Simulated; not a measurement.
# ZnP2Li4, r2SCAN: a self-consistent calculation at fixed positions

Program: an electronic-structure code (development build), plane waves with its own PAW datasets. The cell is a known structure type with other elements put in, then strained and with its atoms displaced. It was generated, and needn't be a real material.

## Input

Lengths are in Å, energies in eV and positions fractional. Keys for the starting density, mixing and convergence are left out.

```yaml
crystal:
  lattice:
    - [4.396884, -0.007815, -0.020945]
    - [-2.20521, 3.858402, 0.022291]
    - [-0.02766, -2.548697, 6.889924]
  atoms:
    - { symbol: Zn, position: [0.981894, 0.034958, 0.032966] }
    - { symbol: P, position: [0.059445, 0.179907, 0.282764] }
    - { symbol: P, position: [0.894494, 0.851313, 0.766629] }
    - { symbol: Li, position: [0.361081, 0.759193, 0.158631] }
    - { symbol: Li, position: [0.610406, 0.186433, 0.823985] }
    - { symbol: Li, position: [0.21124, 0.431134, 0.62393] }
    - { symbol: Li, position: [0.755497, 0.595271, 0.377357] }
kpoints:
  mp_grid: { grid: [5, 5, 3], shift: [0.5, 0.5, 0.0] }
magnetization:
  spin_polarized: false
scf:
  occupations: { method: fermi_dirac }
  lower_state_search: "off"
hamiltonian:
  pseudopotentials: { kind: paw }
  xc: r2scan
basis:
  ecutwfc: 500
```

## Result

- Free energy: -5664.9030 eV per cell, -809.2719 eV per atom (its zero depends on the PAW datasets)
- Energy extrapolated to zero smearing: -5664.9029 eV per cell
- Valence electrons: 34
- k-points at the start of the run: 38
- Spin: not polarised

Electrons near each atom are the smooth valence density's integral over a sphere (radii in Å: Zn 1.40, P 1.39, Li 1.40). The spheres may overlap, only waves up to 11 Å⁻¹ are summed, and the values aren't ionic charges.

| Atom | Electrons |
|---|---|
| Zn 1 | 12.83 |
| P 2 | 5.61 |
| P 3 | 5.16 |
| Li 4 | 2.65 |
| Li 5 | 2.77 |
| Li 6 | 2.75 |
| Li 7 | 2.65 |

Long-wave Fourier components of the smooth valence density, as its integral over the cell times exp(-iG·r), in electrons:

| h k l | d, Å | Re | Im |
|---|---|---|---|
| 0 0 1 | 6.897 | 9.18 | -2.02 |
| 0 1 -1 | 3.785 | 12.3 | -0.29 |
| 1 -1 0 | 3.769 | 11.7 | 4.87 |
| 1 0 0 | 3.747 | 11.8 | 1.56 |
| 0 1 0 | 3.619 | 9.13 | -1.86 |
| 1 0 -1 | 3.584 | 8.87 | 3.32 |
| 1 -1 1 | 3.575 | 7.96 | 0.67 |
| 0 0 2 | 3.449 | 1.58 | -2.33 |
| 1 -1 -1 | 3.092 | 3.58 | 4.31 |
| 0 1 -2 | 3.082 | 4.30 | 0.81 |
| 1 0 1 | 3.062 | 5.05 | -1.07 |
| 0 1 1 | 2.829 | 11.5 | -2.20 |
| 1 0 -2 | 2.812 | 11.4 | 3.15 |
| 1 -1 2 | 2.793 | 11.6 | 0.19 |

This state isn't known to be the ground state.
